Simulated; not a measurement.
# La2As2Re2, a composed functional: a self-consistent calculation at fixed positions

Program: an electronic-structure code (development build), plane waves with its own PAW datasets. The cell is a known structure type with other elements put in, at an estimated volume. It was generated, and needn't be a real material.

## Input

Lengths are in Å, energies in eV and positions fractional. Keys for the starting density, mixing and convergence are left out.

```yaml
crystal:
  lattice:
    - [4.823229, 0.0, 0.0]
    - [0.0, 4.823229, 0.0]
    - [0.0, 0.0, 6.991023]
  atoms:
    - { symbol: La, position: [0.0, 0.0, 0.0] }
    - { symbol: La, position: [0.5, 0.5, 0.0] }
    - { symbol: As, position: [0.0, 0.5, 0.758] }
    - { symbol: As, position: [0.5, 0.0, 0.242] }
    - { symbol: Re, position: [0.0, 0.0, 0.5] }
    - { symbol: Re, position: [0.5, 0.5, 0.5] }
kpoints:
  mp_grid: { grid: [2, 2, 2], shift: [0, 0, 0] }
magnetization:
  spin_polarized: false
scf:
  occupations: { method: fermi_dirac }
hamiltonian:
  pseudopotentials: { kind: paw }
  xc: { preset: r2scan0, exx: 0.136 }
basis:
  ecutwfc: 500
```

## Result

The hybrid ran on the mesh above. Its free energy and density were then corrected to a 4×4×3 mesh, by adding the change that an r2SCAN run showed between the two meshes.

- Free energy: -44007.8050 eV per cell, -7334.6342 eV per atom (its zero depends on the PAW datasets)
- Valence electrons: 82
- k-points at the start of the run: 6
- Spin: not polarised

Electrons near each atom are the smooth valence density's integral over a sphere (radii in Å: La 1.40, As 1.40, Re 1.40). The spheres may overlap, only waves up to 11 Å⁻¹ are summed, and the values aren't ionic charges.

| Atom | Electrons |
|---|---|
| La 1 | 8.34 |
| La 2 | 8.34 |
| As 3 | 14.12 |
| As 4 | 14.12 |
| Re 5 | 12.98 |
| Re 6 | 12.98 |

Long-wave Fourier components of the smooth valence density, as its integral over the cell times exp(-iG·r), in electrons:

| h k l | d, Å | Re | Im |
|---|---|---|---|
| 0 0 1 | 6.991 | -7.57 | 0.00 |
| 0 1 1 | 3.970 | 0.00 | -23.4 |
| 0 1 -1 | 3.970 | 0.00 | 23.4 |
| 1 0 1 | 3.970 | 0.00 | 23.4 |
| 1 0 -1 | 3.970 | 0.00 | -23.4 |
| 0 0 2 | 3.495 | 6.94 | 0.00 |
| 1 1 0 | 3.410 | 6.36 | 0.00 |
| 1 -1 0 | 3.410 | 6.36 | 0.00 |
| 1 1 1 | 3.065 | -9.40 | 0.00 |
| 1 1 -1 | 3.065 | -9.40 | 0.00 |
| 1 -1 1 | 3.065 | -9.40 | 0.00 |
| 1 -1 -1 | 3.065 | -9.40 | 0.00 |
| 0 1 2 | 2.830 | 0.00 | -2.34 |
| 0 1 -2 | 2.830 | 0.00 | 2.34 |

This state isn't known to be the ground state.
